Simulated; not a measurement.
# EuV4P3, r2SCAN +U: a self-consistent calculation at fixed positions

Program: an electronic-structure code (development build), plane waves with its own PAW datasets. The cell is a known structure type with other elements put in, at an estimated volume. It was generated, and needn't be a real material.

## Input

Lengths are in Å, energies in eV and positions fractional. Keys for the starting density, mixing and convergence are left out.

```yaml
crystal:
  lattice:
    - [4.11368064, 0.0, 0.0]
    - [0.0, 4.11368064, 0.0]
    - [0.0, 0.0, 7.54186543]
  atoms:
    - { symbol: Eu, position: [0.0, 0.0, 0.5], spin: 4.9 }
    - { symbol: V, position: [0.5, 0.0, 0.17411], spin: 1.4 }
    - { symbol: V, position: [0.0, 0.5, 0.17411], spin: 1.4 }
    - { symbol: V, position: [0.5, 0.0, 0.82589], spin: 1.4 }
    - { symbol: V, position: [0.0, 0.5, 0.82589], spin: 1.4 }
    - { symbol: P, position: [0.0, 0.0, 0.0], spin: 0.0 }
    - { symbol: P, position: [0.5, 0.5, 0.3508], spin: 0.0 }
    - { symbol: P, position: [0.5, 0.5, 0.6492], spin: 0.0 }
  symmetry: { detect: false, time_reversal: true }
kpoints:
  mp_grid: { grid: [5, 5, 3], shift: [0.0, 0.0, 0.5] }
magnetization:
  spin_polarized: true
scf:
  occupations: { method: cold, width: 0.0261 }
hamiltonian:
  pseudopotentials: { kind: paw }
  xc: r2scan
  hubbard:
    projectors: all-electron-ortho-atomic
    sites: [{ species: V, l: d, u_eff: 3.33 }]
basis:
  ecutwfc: 500
```

## Result

- Free energy: -22721.3975 eV per cell, -2840.1747 eV per atom (its zero depends on the PAW datasets)
- Energy extrapolated to zero smearing: -22721.3978 eV per cell
- Valence electrons: 84
- k-points at the start of the run: 38
- Spin: collinear
- Total spin moment of the cell: about 7.7 μB

Electrons near each atom are the smooth valence density's integral over a sphere (radii in Å: Eu 1.40, V 1.40, P 1.39). The spheres may overlap, only waves up to 11 Å⁻¹ are summed, and the values aren't ionic charges. The spin moments are the program's own, from other spheres that don't overlap.

| Atom | Electrons | Spin moment, μB |
|---|---|---|
| Eu 1 | 14.93 | 6.78 |
| V 2 | 12.37 | -2.22 |
| V 3 | 12.43 | 2.44 |
| V 4 | 12.43 | 2.44 |
| V 5 | 12.37 | -2.21 |
| P 6 | 5.24 | -0.03 |
| P 7 | 5.03 | -0.03 |
| P 8 | 5.03 | -0.03 |

Long-wave Fourier components of the smooth valence density, as its integral over the cell times exp(-iG·r), in electrons:

| h k l | d, Å | Re | Im |
|---|---|---|---|
| 0 0 1 | 7.542 | 5.94 | 0.00 |
| 0 1 0 | 4.114 | 9.34 | -0.01 |
| 1 0 0 | 4.114 | 9.34 | 0.00 |
| 0 0 2 | 3.771 | -9.86 | 0.00 |
| 0 1 1 | 3.611 | -5.72 | 0.05 |
| 0 1 -1 | 3.611 | -5.72 | -0.08 |
| 1 0 1 | 3.611 | -5.72 | -0.07 |
| 1 0 -1 | 3.611 | -5.72 | 0.07 |
| 1 1 0 | 2.909 | -18.3 | 0.01 |
| 1 -1 0 | 2.909 | -18.3 | -0.01 |
| 0 1 2 | 2.780 | 11.6 | 0.08 |
| 0 1 -2 | 2.780 | 11.5 | -0.10 |
| 1 0 2 | 2.780 | 11.5 | -0.09 |
| 1 0 -2 | 2.780 | 11.5 | 0.09 |

This state isn't known to be the ground state.
